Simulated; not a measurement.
# Rb2O6Cl2, PBE: a self-consistent calculation at fixed positions

Program: an electronic-structure code (development build), plane waves with its own PAW datasets. The cell is strained, with displaced atoms. It was generated, and needn't be a real material.

## Input

Lengths are in Å, energies in eV and positions fractional. Keys for the starting density, mixing and convergence are left out.

```yaml
crystal:
  lattice:
    - [6.258436, 3.729184, 5.714918]
    - [-3.025145, 1.811061, 2.775653]
    - [0.005677, -3.523883, 2.718586]
  atoms:
    - { symbol: Rb, position: [0.999858, 0.974457, 0.981473] }
    - { symbol: Rb, position: [0.509671, 0.988911, 0.013257] }
    - { symbol: O, position: [0.280684, 0.116198, 0.510656] }
    - { symbol: O, position: [0.758686, 0.154416, 0.514618] }
    - { symbol: O, position: [0.279989, 0.537985, 0.167591] }
    - { symbol: O, position: [0.769369, 0.520769, 0.137279] }
    - { symbol: O, position: [0.084998, 0.537375, 0.52664] }
    - { symbol: O, position: [0.588551, 0.52736, 0.516109] }
    - { symbol: Cl, position: [0.229794, 0.461381, 0.458104] }
    - { symbol: Cl, position: [0.732785, 0.478821, 0.469089] }
kpoints:
  mp_grid: { grid: [2, 4, 4], shift: [0.0, 0.0, 0.0] }
magnetization:
  spin_polarized: false
scf:
  occupations: { method: fermi_dirac }
  lower_state_search: "off"
hamiltonian:
  pseudopotentials: { kind: paw }
  xc: pbe
basis:
  ecutwfc: 420
```

## Result

- Free energy: -12088.2846 eV per cell, -1208.8285 eV per atom (its zero depends on the PAW datasets)
- Energy extrapolated to zero smearing: -12088.2846 eV per cell
- Valence electrons: 68
- k-points at the start of the run: 20
- Spin: not polarised

Electrons near each atom are the smooth valence density's integral over a sphere (radii in Å: Rb 1.40, O 0.95, Cl 1.28). The spheres may overlap, only waves up to 11 Å⁻¹ are summed, and the values aren't ionic charges.

| Atom | Electrons |
|---|---|
| Rb 1 | 7.44 |
| Rb 2 | 7.44 |
| O 3 | 5.74 |
| O 4 | 5.96 |
| O 5 | 6.08 |
| O 6 | 5.89 |
| O 7 | 6.09 |
| O 8 | 6.18 |
| Cl 9 | 9.82 |
| Cl 10 | 9.93 |

Long-wave Fourier components of the smooth valence density, as its integral over the cell times exp(-iG·r), in electrons:

| h k l | d, Å | Re | Im |
|---|---|---|---|
| 1 0 0 | 9.209 | -1.02 | 0.77 |
| 2 0 0 | 4.605 | -12.8 | -6.37 |
| 0 1 0 | 4.463 | -11.0 | -4.12 |
| 0 0 1 | 4.437 | -12.2 | -8.15 |
| 1 1 0 | 4.159 | 0.65 | 0.12 |
| 1 0 1 | 4.085 | -0.12 | 2.67 |
| 1 0 -1 | 3.915 | 1.19 | -0.69 |
| 1 -1 0 | 3.888 | -1.44 | -1.90 |
| 2 1 0 | 3.351 | 17.5 | 16.4 |
| 2 0 1 | 3.285 | 18.4 | 17.1 |
| 0 1 1 | 3.233 | 14.7 | 16.5 |
| 1 1 1 | 3.152 | 0.11 | 0.44 |
| 2 0 -1 | 3.112 | 11.6 | -0.15 |
| 2 -1 0 | 3.076 | 11.0 | -0.33 |

This state isn't known to be the ground state.
